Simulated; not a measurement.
# Se4As2Ag2, RPBE: a self-consistent calculation at fixed positions

Program: an electronic-structure code (development build), plane waves with its own PAW datasets. The cell is a known structure type with other elements put in, at an estimated volume. It was generated, and needn't be a real material.

## Input

Lengths are in Å, energies in eV and positions fractional. Keys for the starting density, mixing and convergence are left out.

```yaml
crystal:
  lattice:
    - [4.193474, 4.184597, 0.0]
    - [4.193474, -4.184597, 0.0]
    - [4.037202, 0.0, -5.090035]
  atoms:
    - { symbol: Se, position: [0.998, 0.68, 0.773] }
    - { symbol: Se, position: [0.68, 0.998, 0.273] }
    - { symbol: As, position: [0.6173, 0.3747, 0.989] }
    - { symbol: As, position: [0.3747, 0.6173, 0.489] }
    - { symbol: Se, position: [0.511, 0.275, 0.713] }
    - { symbol: Se, position: [0.275, 0.511, 0.213] }
    - { symbol: Ag, position: [0.0947, 0.9053, 0.0] }
    - { symbol: Ag, position: [0.9053, 0.0947, 0.5] }
kpoints:
  mp_grid: { grid: [4, 4, 4], shift: [0.5, 0.5, 0.5] }
magnetization:
  spin_polarized: false
scf:
  occupations: { method: methfessel_paxton, width: 0.0658 }
  lower_state_search: "off"
hamiltonian:
  pseudopotentials: { kind: paw }
  xc: rpbe
basis:
  ecutwfc: 420
```

## Result

- Free energy: -46818.1053 eV per cell, -5852.2632 eV per atom (its zero depends on the PAW datasets)
- Energy extrapolated to zero smearing: -46818.1053 eV per cell
- Valence electrons: 132
- k-points at the start of the run: 20
- Spin: not polarised

Electrons near each atom are the smooth valence density's integral over a sphere (radii in Å: Se 1.40, As 1.40, Ag 1.40). The spheres may overlap, only waves up to 11 Å⁻¹ are summed, and the values aren't ionic charges.

| Atom | Electrons |
|---|---|
| Se 1 | 15.33 |
| Se 2 | 15.33 |
| As 3 | 14.34 |
| As 4 | 14.34 |
| Se 5 | 15.27 |
| Se 6 | 15.27 |
| Ag 7 | 18.13 |
| Ag 8 | 18.13 |

Long-wave Fourier components of the smooth valence density, as the integral over the cell of the density times exp(-iG·r), in electrons:

| h k l | d, Å | Re | Im |
|---|---|---|---|
| 0 1 0 | 5.168 | 0.63 | -0.49 |
| 1 0 0 | 5.168 | 0.63 | -0.49 |
| 0 1 1 | 5.072 | -1.86 | -2.20 |
| 1 0 1 | 5.072 | 1.86 | 2.20 |
| 1 -1 0 | 4.185 | 3.98 | 0.00 |
| 1 1 0 | 3.285 | 43.0 | 44.2 |
| 1 -1 -1 | 3.232 | -44.1 | -43.2 |
| 1 -1 1 | 3.232 | 44.1 | -43.2 |
| 1 1 2 | 3.188 | 55.7 | -40.4 |
| 1 0 -1 | 2.972 | 6.50 | -10.9 |
| 0 1 -1 | 2.972 | -6.50 | 10.9 |
| 0 2 1 | 2.961 | 3.74 | 2.69 |
| 2 0 1 | 2.961 | -3.74 | -2.69 |
| 0 1 2 | 2.917 | 4.54 | 4.33 |

This state isn't known to be the ground state.
